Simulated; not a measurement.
# ErSm, r2SCAN: a self-consistent calculation at fixed positions

Program: an electronic-structure code (development build), plane waves with its own PAW datasets. The cell is a known structure type with other elements put in, at an estimated volume. It was generated, and needn't be a real material.

## Input

Lengths are in Å, energies in eV and positions fractional. Keys for the starting density, mixing and convergence are left out.

```yaml
crystal:
  lattice:
    - [4.35160155, 0.0, 0.0]
    - [0.0, 4.35160155, 0.0]
    - [0.0, 0.0, 5.40383732]
  atoms:
    - { symbol: Er, position: [0.5, 0.5, 0.5] }
    - { symbol: Sm, position: [0.0, 0.0, 0.0] }
  symmetry: { detect: false, time_reversal: true }
kpoints:
  mp_grid: { grid: [4, 4, 4], shift: [0.5, 0.5, 0.5] }
magnetization:
  spin_polarized: true
scf:
  occupations: { method: fermi_dirac, width: 0.0223 }
  lower_state_search: "off"
hamiltonian:
  pseudopotentials: { kind: paw }
  xc: r2scan
basis:
  ecutwfc: 500
```

## Result

- Free energy: -20357.0205 eV per cell, -10178.5103 eV per atom (its zero depends on the PAW datasets)
- Energy extrapolated to zero smearing: -20357.0153 eV per cell
- Valence electrons: 38
- k-points at the start of the run: 32
- Spin: collinear
- Total spin moment of the cell: about 4.0 μB

Electrons near each atom are the smooth valence density's integral over a sphere (radii in Å: Er 1.40, Sm 1.40). The spheres may overlap, only waves up to 11 Å⁻¹ are summed, and the values aren't ionic charges. The spin moments are the program's own, from other spheres that don't overlap.

| Atom | Electrons | Spin moment, μB |
|---|---|---|
| Er 1 | 19.65 | -2.44 |
| Sm 2 | 13.63 | 6.07 |

Long-wave Fourier components of the smooth valence density, as its integral over the cell times exp(-iG·r), in electrons:

| h k l | d, Å | Re | Im |
|---|---|---|---|
| 0 0 1 | 5.404 | -5.95 | 0.00 |
| 0 1 0 | 4.352 | -5.90 | 0.00 |
| 1 0 0 | 4.352 | -5.89 | 0.00 |
| 0 1 1 | 3.389 | 25.0 | 0.00 |
| 0 1 -1 | 3.389 | 25.1 | 0.00 |
| 1 0 1 | 3.389 | 25.0 | 0.00 |
| 1 0 -1 | 3.389 | 25.0 | 0.00 |
| 1 1 0 | 3.077 | 23.6 | 0.00 |
| 1 -1 0 | 3.077 | 23.6 | 0.00 |
| 0 0 2 | 2.702 | 21.4 | 0.00 |
| 1 1 1 | 2.674 | -5.51 | 0.00 |
| 1 1 -1 | 2.674 | -5.50 | 0.00 |
| 1 -1 1 | 2.674 | -5.50 | 0.00 |
| 1 -1 -1 | 2.674 | -5.51 | 0.00 |

A later search on this cell and these settings reached a state 8.3 meV per atom lower, so the state above isn't the ground state. An open f shell has many self-consistent states, and a run often ends in a higher one.
